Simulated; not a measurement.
# Zn5Eu, PBE: a self-consistent calculation at fixed positions

Program: an electronic-structure code (development build), plane waves with its own PAW datasets. The cell is disordered. It was generated, and needn't be a real material.

## Input

Lengths are in Å, energies in eV and positions fractional. Keys for the starting density, mixing and convergence are left out.

```yaml
crystal:
  lattice:
    - [4.539463, 0.876593, 0.765953]
    - [0.263445, 4.816969, -0.619702]
    - [-0.260814, -1.015509, 5.382723]
  atoms:
    - { symbol: Zn, position: [0.174471, 0.664638, 0.726382] }
    - { symbol: Zn, position: [0.629102, 0.445, 0.34116] }
    - { symbol: Eu, position: [0.525553, 0.061833, 0.635628] }
    - { symbol: Zn, position: [0.924074, 0.366708, 0.922515] }
    - { symbol: Zn, position: [0.75493, 0.922014, 0.078123] }
    - { symbol: Zn, position: [0.121199, 0.669804, 0.287138] }
kpoints:
  mp_grid: { grid: [4, 4, 4], shift: [0.0, 0.5, 0.0] }
magnetization:
  spin_polarized: false
scf:
  occupations: { method: fermi_dirac }
  lower_state_search: "off"
hamiltonian:
  pseudopotentials: { kind: paw }
  xc: pbe
basis:
  ecutwfc: 420
```

## Result

- Free energy: -25354.2863 eV per cell, -4225.7144 eV per atom (its zero depends on the PAW datasets)
- Energy extrapolated to zero smearing: -25353.8595 eV per cell
- Valence electrons: 77
- k-points at the start of the run: 32
- Spin: not polarised

Electrons near each atom are the smooth valence density's integral over a sphere (radii in Å: Zn 1.40, Eu 1.40). The spheres may overlap, only waves up to 11 Å⁻¹ are summed, and the values aren't ionic charges.

| Atom | Electrons |
|---|---|
| Zn 1 | 11.42 |
| Zn 2 | 11.45 |
| Eu 3 | 14.84 |
| Zn 4 | 11.45 |
| Zn 5 | 11.47 |
| Zn 6 | 11.38 |

Long-wave Fourier components of the smooth valence density, as its integral over the cell times exp(-iG·r), in electrons:

| h k l | d, Å | Re | Im |
|---|---|---|---|
| 0 0 1 | 5.146 | -0.13 | 1.55 |
| 1 0 0 | 4.517 | 1.61 | 8.15 |
| 0 1 0 | 4.470 | -5.51 | 6.46 |
| 0 1 -1 | 4.135 | -5.02 | -9.45 |
| 1 0 1 | 3.698 | 24.9 | 8.26 |
| 1 1 0 | 3.681 | -0.42 | 17.9 |
| 1 1 -1 | 3.230 | -6.37 | 4.92 |
| 1 0 -1 | 3.155 | 6.64 | 10.3 |
| 0 1 1 | 2.921 | 6.65 | 5.77 |
| 1 -1 1 | 2.897 | -1.72 | -0.79 |
| 1 -1 0 | 2.836 | -25.0 | -1.44 |
| 1 1 1 | 2.803 | -3.65 | -13.3 |
| 0 1 -2 | 2.650 | 4.06 | 12.9 |
| 0 0 2 | 2.573 | -9.90 | -0.06 |

This state isn't known to be the ground state.
